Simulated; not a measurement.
# P2K4Be, PBE: a self-consistent calculation at fixed positions

Program: an electronic-structure code (development build), plane waves with its own PAW datasets. The cell matches entry 8104383 of the Crystallography Open Database, at 1.016 times its volume per atom.

## Input

Lengths are in Å, energies in eV and positions fractional. Keys for the starting density, mixing and convergence are left out.

```yaml
crystal:
  lattice:
    - [5.617594, 0.0, 0.0]
    - [-2.808797, 4.864979, 0.0]
    - [0.0, -3.243316, 8.421696]
  atoms:
    - { symbol: P, position: [0.07885, 0.1577, 0.23655] }
    - { symbol: P, position: [0.92115, 0.8423, 0.76345] }
    - { symbol: K, position: [0.37662, 0.75324, 0.12986] }
    - { symbol: K, position: [0.62338, 0.24676, 0.87014] }
    - { symbol: K, position: [0.20862, 0.41724, 0.62586] }
    - { symbol: K, position: [0.79138, 0.58276, 0.37414] }
    - { symbol: Be, position: [0.0, 0.0, 0.0] }
kpoints:
  mp_grid: { grid: [4, 4, 2], shift: [0.0, 0.5, 0.5] }
magnetization:
  spin_polarized: false
scf:
  occupations: { method: fermi_dirac }
  lower_state_search: "off"
hamiltonian:
  pseudopotentials: { kind: paw }
  xc: pbe
basis:
  ecutwfc: 420
```

## Result

- Free energy: -7758.0324 eV per cell, -1108.2903 eV per atom (its zero depends on the PAW datasets)
- Energy extrapolated to zero smearing: -7758.0322 eV per cell
- Valence electrons: 48
- k-points at the start of the run: 10
- Spin: not polarised

Electrons near each atom are the smooth valence density's integral over a sphere (radii in Å: P 1.39, K 1.40, Be 1.31). The spheres may overlap, only waves up to 11 Å⁻¹ are summed, and the values aren't ionic charges.

| Atom | Electrons |
|---|---|
| P 1 | 4.44 |
| P 2 | 4.44 |
| K 3 | 7.84 |
| K 4 | 7.84 |
| K 5 | 7.83 |
| K 6 | 7.83 |
| Be 7 | 2.17 |

Long-wave Fourier components of the smooth valence density, as its integral over the cell times exp(-iG·r), in electrons:

| h k l | d, Å | Re | Im |
|---|---|---|---|
| 0 0 1 | 8.422 | 2.23 | 0.00 |
| 0 1 -1 | 4.777 | 1.48 | 0.00 |
| 1 0 0 | 4.777 | 1.48 | 0.00 |
| 1 -1 0 | 4.777 | 1.48 | 0.00 |
| 0 1 0 | 4.540 | -6.32 | 0.00 |
| 1 0 -1 | 4.540 | -6.32 | 0.00 |
| 1 -1 1 | 4.540 | -6.32 | 0.00 |
| 0 0 2 | 4.211 | -6.46 | 0.00 |
| 0 1 -2 | 3.854 | -7.43 | 0.00 |
| 1 0 1 | 3.854 | -7.43 | 0.00 |
| 1 -1 -1 | 3.854 | -7.43 | 0.00 |
| 0 1 1 | 3.505 | 16.4 | 0.00 |
| 1 0 -2 | 3.505 | 16.4 | 0.00 |
| 1 -1 2 | 3.505 | 16.4 | 0.00 |

This state isn't known to be the ground state.
